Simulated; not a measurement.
# GaW3, a composed functional: a self-consistent calculation at fixed positions

Program: an electronic-structure code (development build), plane waves with its own PAW datasets. The cell is a known structure type with other elements put in, at an estimated volume. It was generated, and needn't be a real material.

## Input

Lengths are in Å, energies in eV and positions fractional. Keys for the starting density, mixing and convergence are left out.

```yaml
crystal:
  lattice:
    - [3.96449734, 0.0, 0.0]
    - [0.0, 3.96449734, 0.0]
    - [0.0, 0.0, 4.01594951]
  atoms:
    - { symbol: Ga, position: [0.0, 0.0, 0.0] }
    - { symbol: W, position: [0.0, 0.5, 0.5] }
    - { symbol: W, position: [0.5, 0.0, 0.5] }
    - { symbol: W, position: [0.5, 0.5, 0.0] }
kpoints:
  mp_grid: { grid: [5, 5, 5], shift: [0.5, 0.5, 0.0] }
magnetization:
  spin_polarized: false
scf:
  occupations: { method: fermi_dirac }
  lower_state_search: "off"
hamiltonian:
  pseudopotentials: { kind: paw }
  xc: { exchange: r2scan, correlation: pbe }
basis:
  ecutwfc: 500
```

## Result

- Free energy: -34974.0461 eV per cell, -8743.5115 eV per atom (its zero depends on the PAW datasets)
- Energy extrapolated to zero smearing: -34974.0106 eV per cell
- Valence electrons: 55
- k-points at the start of the run: 18
- Spin: not polarised

Electrons near each atom are the smooth valence density's integral over a sphere (radii in Å: Ga 1.40, W 1.40). The spheres may overlap, only waves up to 11 Å⁻¹ are summed, and the values aren't ionic charges.

| Atom | Electrons |
|---|---|
| Ga 1 | 12.47 |
| W 2 | 12.55 |
| W 3 | 12.55 |
| W 4 | 12.54 |

Long-wave Fourier components of the smooth valence density, as its integral over the cell times exp(-iG·r), in electrons:

| h k l | d, Å | Re | Im |
|---|---|---|---|
| 0 0 1 | 4.016 | 0.80 | 0.00 |
| 0 1 0 | 3.965 | 0.83 | 0.00 |
| 1 0 0 | 3.965 | 0.83 | 0.00 |
| 0 1 1 | 2.821 | 2.01 | 0.00 |
| 0 1 -1 | 2.821 | 2.01 | 0.00 |
| 1 0 1 | 2.821 | 2.01 | 0.00 |
| 1 0 -1 | 2.821 | 2.01 | 0.00 |
| 1 1 0 | 2.803 | 2.05 | 0.00 |
| 1 -1 0 | 2.803 | 2.05 | 0.00 |
| 1 1 1 | 2.299 | 22.7 | 0.00 |
| 1 1 -1 | 2.299 | 22.7 | 0.00 |
| 1 -1 1 | 2.299 | 22.7 | 0.00 |
| 1 -1 -1 | 2.299 | 22.7 | 0.00 |
| 0 0 2 | 2.008 | 18.6 | 0.00 |

This state isn't known to be the ground state.
